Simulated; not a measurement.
# RuSr2C6, r2SCAN with spin-orbit coupling: a self-consistent calculation at fixed positions

Program: an electronic-structure code (development build), plane waves with its own PAW datasets. The cell is a known structure type with other elements put in, at an estimated volume. It was generated, and needn't be a real material.

## Input

Lengths are in Å, energies in eV and positions fractional. Keys for the starting density, mixing and convergence are left out.

```yaml
crystal:
  lattice:
    - [0.0, 3.870896, 3.870896]
    - [3.870896, 0.0, 3.870896]
    - [3.870896, 3.870896, 0.0]
  atoms:
    - { symbol: Ru, position: [0.0, 0.0, 0.0] }
    - { symbol: Sr, position: [0.25, 0.25, 0.25] }
    - { symbol: Sr, position: [0.75, 0.75, 0.75] }
    - { symbol: C, position: [0.777, 0.223, 0.223] }
    - { symbol: C, position: [0.223, 0.777, 0.223] }
    - { symbol: C, position: [0.223, 0.777, 0.777] }
    - { symbol: C, position: [0.777, 0.223, 0.777] }
    - { symbol: C, position: [0.223, 0.223, 0.777] }
    - { symbol: C, position: [0.777, 0.777, 0.223] }
kpoints:
  mp_grid: { grid: [4, 4, 4], shift: [0.0, 0.0, 0.0] }
magnetization:
  noncollinear: true
  spin_orbit: true
scf:
  occupations: { method: fermi_dirac }
hamiltonian:
  pseudopotentials: { kind: paw_fr }
  xc: r2scan
basis:
  ecutwfc: 500
```

## Result

- Free energy: -14469.1905 eV per cell, -1607.6878 eV per atom (its zero depends on the PAW datasets)
- Energy extrapolated to zero smearing: -14469.1126 eV per cell
- Valence electrons: 60
- k-points at the start of the run: 8
- Spin: spinor wavefunctions, with every site's spin moment under 0.01 μB

Electrons near each atom are the smooth valence density's integral over a sphere (radii in Å: Ru 1.40, Sr 1.40, C 1.06). The spheres may overlap, only waves up to 11 Å⁻¹ are summed, and the values aren't ionic charges.

| Atom | Electrons |
|---|---|
| Ru 1 | 18.42 |
| Sr 2 | 8.21 |
| Sr 3 | 8.21 |
| C 4 | 3.85 |
| C 5 | 3.85 |
| C 6 | 3.85 |
| C 7 | 3.85 |
| C 8 | 3.85 |
| C 9 | 3.85 |

Long-wave Fourier components of the smooth valence density, as its integral over the cell times exp(-iG·r), in electrons:

| h k l | d, Å | Re | Im |
|---|---|---|---|
| 0 0 1 | 4.470 | 15.4 | 0.00 |
| 0 1 0 | 4.470 | 15.4 | 0.00 |
| 1 0 0 | 4.470 | 15.4 | 0.00 |
| 1 1 1 | 4.470 | 15.4 | 0.00 |
| 0 1 1 | 3.871 | 5.57 | 0.00 |
| 1 0 1 | 3.871 | 5.57 | 0.00 |
| 1 1 0 | 3.871 | 5.57 | 0.00 |
| 1 2 1 | 2.737 | 13.3 | 0.00 |
| 2 1 1 | 2.737 | 13.3 | 0.00 |
| 0 1 -1 | 2.737 | 13.3 | 0.00 |
| 1 0 -1 | 2.737 | 13.3 | 0.00 |
| 1 1 2 | 2.737 | 13.3 | 0.00 |
| 1 -1 0 | 2.737 | 13.3 | 0.00 |
| 0 1 2 | 2.334 | 6.68 | 0.00 |

This state isn't known to be the ground state.
